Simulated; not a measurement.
# ThSi2Mn2, r2SCAN: a self-consistent calculation at fixed positions

Program: an electronic-structure code (development build), plane waves with its own PAW datasets. The cell is a known structure type with other elements put in, at an estimated volume. It was generated, and needn't be a real material.

## Input

Lengths are in Å, energies in eV and positions fractional. Keys for the starting density, mixing and convergence are left out.

```yaml
crystal:
  lattice:
    - [0.0, 3.996528, 0.0]
    - [3.996528, 0.0, 0.0]
    - [1.998264, 1.998264, -5.328704]
  atoms:
    - { symbol: Th, position: [0.0, 0.0, 0.0] }
    - { symbol: Si, position: [0.372, 0.372, 0.256] }
    - { symbol: Si, position: [0.628, 0.628, 0.744] }
    - { symbol: Mn, position: [0.75, 0.25, 0.5] }
    - { symbol: Mn, position: [0.25, 0.75, 0.5] }
kpoints:
  mp_grid: { grid: [5, 5, 4], shift: [0.0, 0.0, 0.5] }
magnetization:
  spin_polarized: false
scf:
  occupations: { method: fermi_dirac }
  lower_state_search: "off"
hamiltonian:
  pseudopotentials: { kind: paw }
  xc: r2scan
basis:
  ecutwfc: 500
```

## Result

- Free energy: -22332.2106 eV per cell, -4466.4421 eV per atom (its zero depends on the PAW datasets)
- Energy extrapolated to zero smearing: -22332.0948 eV per cell
- Valence electrons: 50
- k-points at the start of the run: 30
- Spin: not polarised

Electrons near each atom are the smooth valence density's integral over a sphere (radii in Å: Th 1.40, Si 1.40, Mn 1.40). The spheres may overlap, only waves up to 11 Å⁻¹ are summed, and the values aren't ionic charges.

| Atom | Electrons |
|---|---|
| Th 1 | 8.50 |
| Si 2 | 3.74 |
| Si 3 | 3.74 |
| Mn 4 | 14.80 |
| Mn 5 | 14.80 |

Long-wave Fourier components of the smooth valence density, as its integral over the cell times exp(-iG·r), in electrons:

| h k l | d, Å | Re | Im |
|---|---|---|---|
| 0 0 1 | 5.329 | -18.7 | 0.00 |
| 0 1 0 | 3.742 | 3.07 | 0.00 |
| 0 1 1 | 3.742 | 3.07 | 0.00 |
| 1 0 0 | 3.742 | 3.07 | 0.00 |
| 1 0 1 | 3.742 | 3.07 | 0.00 |
| 1 1 1 | 2.826 | -15.0 | 0.00 |
| 1 -1 0 | 2.826 | -15.0 | 0.00 |
| 0 0 2 | 2.664 | 20.5 | 0.00 |
| 0 1 2 | 2.655 | 3.92 | 0.00 |
| 0 1 -1 | 2.655 | 3.92 | 0.00 |
| 1 0 2 | 2.655 | 3.92 | 0.00 |
| 1 0 -1 | 2.655 | 3.92 | 0.00 |
| 1 1 0 | 2.497 | 20.5 | 0.00 |
| 1 1 2 | 2.497 | 20.5 | 0.00 |

This state isn't known to be the ground state.
